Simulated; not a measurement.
# Au2Sb4, PBE: a self-consistent calculation at fixed positions

Program: an electronic-structure code (development build), plane waves with its own PAW datasets. The cell is strained, with displaced atoms. It was generated, and needn't be a real material.

## Input

Lengths are in Å, energies in eV and positions fractional. Keys for the starting density, mixing and convergence are left out.

```yaml
crystal:
  lattice:
    - [-3.345352, 6.672475, 3.348085]
    - [3.334964, 0.001075, 3.335546]
    - [3.334222, 3.329763, 0.001818]
  atoms:
    - { symbol: Au, position: [0.983931, 0.958321, 0.034227] }
    - { symbol: Au, position: [0.502028, 0.523881, 0.96132] }
    - { symbol: Sb, position: [0.125513, 0.366515, 0.258964] }
    - { symbol: Sb, position: [0.615881, 0.894382, 0.241496] }
    - { symbol: Sb, position: [0.373595, 0.114764, 0.760204] }
    - { symbol: Sb, position: [0.880069, 0.624124, 0.730964] }
kpoints:
  mp_grid: { grid: [3, 5, 5], shift: [0.5, 0.0, 0.5] }
magnetization:
  spin_polarized: false
scf:
  occupations: { method: fermi_dirac }
  lower_state_search: "off"
hamiltonian:
  pseudopotentials: { kind: paw }
  xc: pbe
basis:
  ecutwfc: 420
```

## Result

- Free energy: -52235.8066 eV per cell, -8705.9678 eV per atom (its zero depends on the PAW datasets)
- Energy extrapolated to zero smearing: -52235.7681 eV per cell
- Valence electrons: 98
- k-points at the start of the run: 38
- Spin: not polarised

Electrons near each atom are the smooth valence density's integral over a sphere (radii in Å: Au 1.40, Sb 1.40). The spheres may overlap, only waves up to 11 Å⁻¹ are summed, and the values aren't ionic charges.

| Atom | Electrons |
|---|---|
| Au 1 | 17.95 |
| Au 2 | 17.96 |
| Sb 3 | 13.04 |
| Sb 4 | 13.07 |
| Sb 5 | 13.05 |
| Sb 6 | 13.07 |

Long-wave Fourier components of the smooth valence density, as its integral over the cell times exp(-iG·r), in electrons:

| h k l | d, Å | Re | Im |
|---|---|---|---|
| 1 0 0 | 7.718 | -0.26 | 1.00 |
| 0 1 1 | 4.022 | 0.54 | -2.03 |
| 0 1 0 | 4.021 | 1.38 | 4.94 |
| 1 0 1 | 4.016 | -2.10 | -4.74 |
| 2 0 0 | 3.859 | 29.4 | 2.50 |
| 1 1 1 | 3.851 | 29.1 | 3.22 |
| 1 -1 0 | 3.849 | 25.5 | -0.49 |
| 0 0 1 | 3.848 | 26.7 | 0.32 |
| 1 1 0 | 3.338 | -13.9 | 2.14 |
| 1 -1 -1 | 3.337 | -12.8 | -0.44 |
| 2 0 1 | 3.333 | -13.0 | 1.49 |
| 2 1 1 | 3.063 | 0.28 | 2.07 |
| 1 0 -1 | 3.062 | -2.00 | 5.69 |
| 2 -1 0 | 3.061 | 1.94 | -4.04 |

This state isn't known to be the ground state.
